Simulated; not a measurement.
# Cl6Ag2, PBE: a self-consistent calculation at fixed positions

Program: an electronic-structure code (development build), plane waves with its own PAW datasets. The cell is a known structure type with other elements put in, then strained and with its atoms displaced. It was generated, and needn't be a real material.

## Input

Lengths are in Å, energies in eV and positions fractional. Keys for the starting density, mixing and convergence are left out.

```yaml
crystal:
  lattice:
    - [7.409399, 0.127386, 0.013237]
    - [-3.59438, 6.332193, -0.025226]
    - [0.007556, -0.012265, 4.155422]
  atoms:
    - { symbol: Cl, position: [0.347051, 0.275968, 0.304882] }
    - { symbol: Cl, position: [0.060822, 0.38585, 0.736196] }
    - { symbol: Cl, position: [0.707614, 0.104588, 0.234049] }
    - { symbol: Cl, position: [0.6017, 0.682248, 0.69936] }
    - { symbol: Cl, position: [0.922973, 0.609376, 0.270273] }
    - { symbol: Cl, position: [0.294586, 0.933095, 0.668783] }
    - { symbol: Ag, position: [0.322023, 0.672022, 0.253697] }
    - { symbol: Ag, position: [0.665622, 0.296372, 0.7727] }
kpoints:
  mp_grid: { grid: [3, 3, 4], shift: [0.0, 0.0, 0.0] }
magnetization:
  spin_polarized: false
scf:
  occupations: { method: fermi_dirac }
  lower_state_search: "off"
hamiltonian:
  pseudopotentials: { kind: paw }
  xc: pbe
basis:
  ecutwfc: 420
```

## Result

- Free energy: -21656.8543 eV per cell, -2707.1068 eV per atom (its zero depends on the PAW datasets)
- Energy extrapolated to zero smearing: -21656.5967 eV per cell
- Valence electrons: 80
- k-points at the start of the run: 19
- Spin: not polarised

Electrons near each atom are the smooth valence density's integral over a sphere (radii in Å: Cl 1.28, Ag 1.40). The spheres may overlap, only waves up to 11 Å⁻¹ are summed, and the values aren't ionic charges.

| Atom | Electrons |
|---|---|
| Cl 1 | 5.96 |
| Cl 2 | 6.01 |
| Cl 3 | 6.07 |
| Cl 4 | 6.00 |
| Cl 5 | 6.00 |
| Cl 6 | 6.01 |
| Ag 7 | 17.71 |
| Ag 8 | 17.76 |

Long-wave Fourier components of the smooth valence density, as its integral over the cell times exp(-iG·r), in electrons:

| h k l | d, Å | Re | Im |
|---|---|---|---|
| 1 0 0 | 6.506 | -16.7 | -1.35 |
| 0 1 0 | 6.393 | -15.3 | -3.07 |
| 1 -1 0 | 6.315 | -24.5 | 0.51 |
| 0 0 1 | 4.155 | -4.25 | -0.70 |
| 1 1 0 | 3.750 | 17.9 | 1.85 |
| 2 -1 0 | 3.703 | 15.7 | -2.64 |
| 1 -2 0 | 3.640 | 17.7 | -6.43 |
| 1 0 1 | 3.502 | -18.2 | 3.06 |
| 1 0 -1 | 3.502 | 19.5 | 6.14 |
| 0 1 -1 | 3.494 | -19.6 | -4.83 |
| 1 -1 1 | 3.481 | 13.1 | -0.33 |
| 0 1 1 | 3.475 | 18.6 | -1.50 |
| 1 -1 -1 | 3.462 | -17.5 | 0.73 |
| 2 0 0 | 3.253 | -16.3 | -0.65 |

This state isn't known to be the ground state.
